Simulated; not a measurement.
# CaO, PBE: a self-consistent calculation at fixed positions

Program: an electronic-structure code (development build), plane waves with its own PAW datasets. The cell matches entry 9006707 of the Crystallography Open Database, at 1.023 times its volume per atom.

## Input

Lengths are in Å, energies in eV and positions fractional. Keys for the starting density, mixing and convergence are left out.

```yaml
crystal:
  lattice:
    - [0.0, 2.4729846, 2.4729846]
    - [2.4729846, 0.0, 2.4729846]
    - [2.4729846, 2.4729846, 0.0]
  atoms:
    - { symbol: Ca, position: [0.0, 0.0, 0.0] }
    - { symbol: O, position: [0.5, 0.5, 0.5] }
kpoints:
  mp_grid: { grid: [6, 6, 6], shift: [0.0, 0.0, 0.0] }
magnetization:
  spin_polarized: false
scf:
  occupations: { method: fermi_dirac, width: 0.0218 }
hamiltonian:
  pseudopotentials: { kind: paw }
  xc: pbe
basis:
  ecutwfc: 420
```

## Result

- Free energy: -2387.6791 eV per cell, -1193.8395 eV per atom (its zero depends on the PAW datasets)
- Energy extrapolated to zero smearing: -2387.6791 eV per cell
- Valence electrons: 16
- k-points at the start of the run: 16
- Spin: not polarised

Electrons near each atom are the smooth valence density's integral over a sphere (radii in Å: Ca 1.40, O 0.95). The spheres may overlap, only waves up to 11 Å⁻¹ are summed, and the values aren't ionic charges.

| Atom | Electrons |
|---|---|
| Ca 1 | 8.55 |
| O 2 | 5.62 |

Long-wave Fourier components of the smooth valence density, as its integral over the cell times exp(-iG·r), in electrons:

| h k l | d, Å | Re | Im |
|---|---|---|---|
| 0 0 1 | 2.856 | 0.99 | 0.00 |
| 0 1 0 | 2.856 | 0.99 | 0.00 |
| 1 0 0 | 2.856 | 0.99 | 0.00 |
| 1 1 1 | 2.856 | 0.99 | 0.00 |
| 0 1 1 | 2.473 | 8.65 | 0.00 |
| 1 0 1 | 2.473 | 8.65 | 0.00 |
| 1 1 0 | 2.473 | 8.65 | 0.00 |
| 0 1 -1 | 1.749 | 5.21 | 0.00 |
| 1 0 -1 | 1.749 | 5.21 | 0.00 |
| 1 1 2 | 1.749 | 5.21 | 0.00 |
| 1 2 1 | 1.749 | 5.21 | 0.00 |
| 1 -1 0 | 1.749 | 5.21 | 0.00 |
| 2 1 1 | 1.749 | 5.21 | 0.00 |
| 0 1 2 | 1.491 | 0.27 | 0.00 |

This state isn't known to be the ground state.
